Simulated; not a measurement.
# PbRu, a composed functional: a self-consistent calculation at fixed positions

Program: an electronic-structure code (development build), plane waves with its own PAW datasets. The cell is a known structure type with other elements put in, at an estimated volume. It was generated, and needn't be a real material.

## Input

Lengths are in Å, energies in eV and positions fractional. Keys for the starting density, mixing and convergence are left out.

```yaml
crystal:
  lattice:
    - [3.097386, 0.0, 0.0]
    - [0.0, 3.097386, 0.0]
    - [0.0, 0.0, 3.987715]
  atoms:
    - { symbol: Pb, position: [0.0, 0.0, 0.0] }
    - { symbol: Ru, position: [0.5, 0.5, 0.5] }
kpoints:
  mp_grid: { grid: [4, 4, 3], shift: [0, 0, 0] }
magnetization:
  spin_polarized: false
scf:
  occupations: { method: fermi_dirac, width: 0.01 }
hamiltonian:
  pseudopotentials: { kind: paw }
  xc: { exchange: pbesol, correlation: pbesol, exx: { coeff: 0.136 } }
basis:
  ecutwfc: 420
```

## Result

The hybrid ran on the mesh above. Its free energy and density were then corrected to a 6×6×5 mesh, by adding the change that a PBEsol run showed between the two meshes.

- Free energy: -17603.3914 eV per cell, -8801.6957 eV per atom (its zero depends on the PAW datasets)
- Valence electrons: 30
- k-points at the start of the run: 12
- Spin: not polarised

Electrons near each atom are the smooth valence density's integral over a sphere (radii in Å: Pb 1.40, Ru 1.40). The spheres may overlap, only waves up to 11 Å⁻¹ are summed, and the values aren't ionic charges.

| Atom | Electrons |
|---|---|
| Pb 1 | 12.16 |
| Ru 2 | 15.00 |

Long-wave Fourier components of the smooth valence density, as its integral over the cell times exp(-iG·r), in electrons:

| h k l | d, Å | Re | Im |
|---|---|---|---|
| 0 0 1 | 3.988 | -2.43 | 0.00 |
| 0 1 0 | 3.097 | -2.23 | 0.00 |
| 1 0 0 | 3.097 | -2.23 | 0.00 |
| 0 1 1 | 2.446 | 13.6 | 0.00 |
| 0 1 -1 | 2.446 | 13.6 | 0.00 |
| 1 0 1 | 2.446 | 13.6 | 0.00 |
| 1 0 -1 | 2.446 | 13.6 | 0.00 |
| 1 1 0 | 2.190 | 11.7 | 0.00 |
| 1 -1 0 | 2.190 | 11.7 | 0.00 |
| 0 0 2 | 1.994 | 9.93 | 0.00 |
| 1 1 1 | 1.920 | -1.42 | 0.00 |
| 1 1 -1 | 1.920 | -1.42 | 0.00 |
| 1 -1 1 | 1.920 | -1.42 | 0.00 |
| 1 -1 -1 | 1.920 | -1.42 | 0.00 |

This state isn't known to be the ground state.
